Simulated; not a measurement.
# CsBiBr3, r2SCAN: a self-consistent calculation at fixed positions

Program: an electronic-structure code (development build), plane waves with its own PAW datasets. The cell is a known structure type with other elements put in, then strained and with its atoms displaced. It was generated, and needn't be a real material.

## Input

Lengths are in Å, energies in eV and positions fractional. Keys for the starting density, mixing and convergence are left out.

```yaml
crystal:
  lattice:
    - [5.877656, -0.027277, 0.179224]
    - [-0.027277, 6.007066, 0.003294]
    - [0.179224, 0.003294, 6.008124]
  atoms:
    - { symbol: Cs, position: [0.983473, 0.990605, 0.010489] }
    - { symbol: Bi, position: [0.502994, 0.464663, 0.481124] }
    - { symbol: Br, position: [0.997603, 0.479197, 0.50322] }
    - { symbol: Br, position: [0.504062, 0.024484, 0.506145] }
    - { symbol: Br, position: [0.469454, 0.518116, 0.975651] }
kpoints:
  mp_grid: { grid: [3, 3, 3], shift: [0.0, 0.0, 0.5] }
magnetization:
  spin_polarized: false
scf:
  occupations: { method: fermi_dirac }
  lower_state_search: "off"
hamiltonian:
  pseudopotentials: { kind: paw }
  xc: r2scan
basis:
  ecutwfc: 500
```

## Result

- Free energy: -26481.0557 eV per cell, -5296.2111 eV per atom (its zero depends on the PAW datasets)
- Energy extrapolated to zero smearing: -26481.0164 eV per cell
- Valence electrons: 45
- k-points at the start of the run: 14
- Spin: not polarised

Electrons near each atom are the smooth valence density's integral over a sphere (radii in Å: Cs 1.40, Bi 1.40, Br 1.40). The spheres may overlap, only waves up to 11 Å⁻¹ are summed, and the values aren't ionic charges.

| Atom | Electrons |
|---|---|
| Cs 1 | 6.66 |
| Bi 2 | 12.67 |
| Br 3 | 6.07 |
| Br 4 | 6.10 |
| Br 5 | 6.05 |

Long-wave Fourier components of the smooth valence density, as its integral over the cell times exp(-iG·r), in electrons:

| h k l | d, Å | Re | Im |
|---|---|---|---|
| 0 1 0 | 6.007 | -11.3 | -3.29 |
| 0 0 1 | 6.000 | -11.4 | -0.67 |
| 1 0 0 | 5.870 | -11.4 | 0.04 |
| 1 0 1 | 4.328 | 11.0 | -0.61 |
| 0 1 1 | 4.248 | 10.2 | 4.66 |
| 0 1 -1 | 4.242 | 10.8 | 4.11 |
| 1 -1 0 | 4.218 | 10.3 | -0.94 |
| 1 1 0 | 4.179 | 10.5 | 3.37 |
| 1 0 -1 | 4.075 | 10.2 | -0.87 |
| 1 -1 1 | 3.521 | 5.58 | 2.50 |
| 1 1 1 | 3.502 | 6.11 | -2.00 |
| 1 -1 -1 | 3.384 | 5.84 | 4.30 |
| 1 1 -1 | 3.361 | 5.16 | -0.08 |
| 0 2 0 | 3.003 | 18.5 | 2.91 |

This state isn't known to be the ground state.
